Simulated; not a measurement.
# Pt2TmIn, PBE: a self-consistent calculation at fixed positions

Program: an electronic-structure code (development build), plane waves with its own PAW datasets. The cell is a known structure type with other elements put in, then strained and with its atoms displaced. It was generated, and needn't be a real material.

## Input

Lengths are in Å, energies in eV and positions fractional. Keys for the starting density, mixing and convergence are left out.

```yaml
crystal:
  lattice:
    - [-0.008162, 3.415147, 3.351307]
    - [3.371471, 0.045434, 3.297712]
    - [3.428759, 3.41884, -0.011855]
  atoms:
    - { symbol: Pt, position: [0.249698, 0.26371, 0.238689] }
    - { symbol: Pt, position: [0.750335, 0.748176, 0.764543] }
    - { symbol: Tm, position: [0.478626, 0.494749, 0.531994] }
    - { symbol: In, position: [0.015488, 0.97277, 0.996735] }
kpoints:
  mp_grid: { grid: [5, 5, 5], shift: [0.5, 0.5, 0.5] }
magnetization:
  spin_polarized: false
scf:
  occupations: { method: fermi_dirac }
  lower_state_search: "off"
hamiltonian:
  pseudopotentials: { kind: paw }
  xc: pbe
basis:
  ecutwfc: 420
```

## Result

- Free energy: -43558.1948 eV per cell, -10889.5487 eV per atom (its zero depends on the PAW datasets)
- Energy extrapolated to zero smearing: -43557.9744 eV per cell
- Valence electrons: 72
- k-points at the start of the run: 63
- Spin: not polarised

Electrons near each atom are the smooth valence density's integral over a sphere (radii in Å: Pt 1.40, Tm 1.40, In 1.40). The spheres may overlap, only waves up to 11 Å⁻¹ are summed, and the values aren't ionic charges.

| Atom | Electrons |
|---|---|
| Pt 1 | 16.97 |
| Pt 2 | 16.95 |
| Tm 3 | 21.04 |
| In 4 | 11.52 |

Long-wave Fourier components of the smooth valence density, as its integral over the cell times exp(-iG·r), in electrons:

| h k l | d, Å | Re | Im |
|---|---|---|---|
| 0 0 1 | 3.925 | -6.28 | 3.77 |
| 1 0 0 | 3.921 | -8.63 | -3.30 |
| 1 1 1 | 3.907 | -9.75 | 1.51 |
| 0 1 0 | 3.838 | -10.2 | 1.00 |
| 0 1 1 | 3.403 | 0.64 | -0.07 |
| 1 0 1 | 3.394 | 1.03 | -1.53 |
| 1 1 0 | 3.330 | 0.86 | 4.30 |
| 1 1 2 | 2.421 | 36.2 | -3.46 |
| 1 0 -1 | 2.404 | 35.7 | 3.93 |
| 2 1 1 | 2.392 | 36.2 | 0.54 |
| 1 -1 0 | 2.386 | 35.9 | 0.42 |
| 0 1 -1 | 2.362 | 35.2 | 3.53 |
| 1 2 1 | 2.357 | 35.5 | 0.12 |
| 0 1 2 | 2.065 | -7.80 | 5.45 |

This state isn't known to be the ground state.
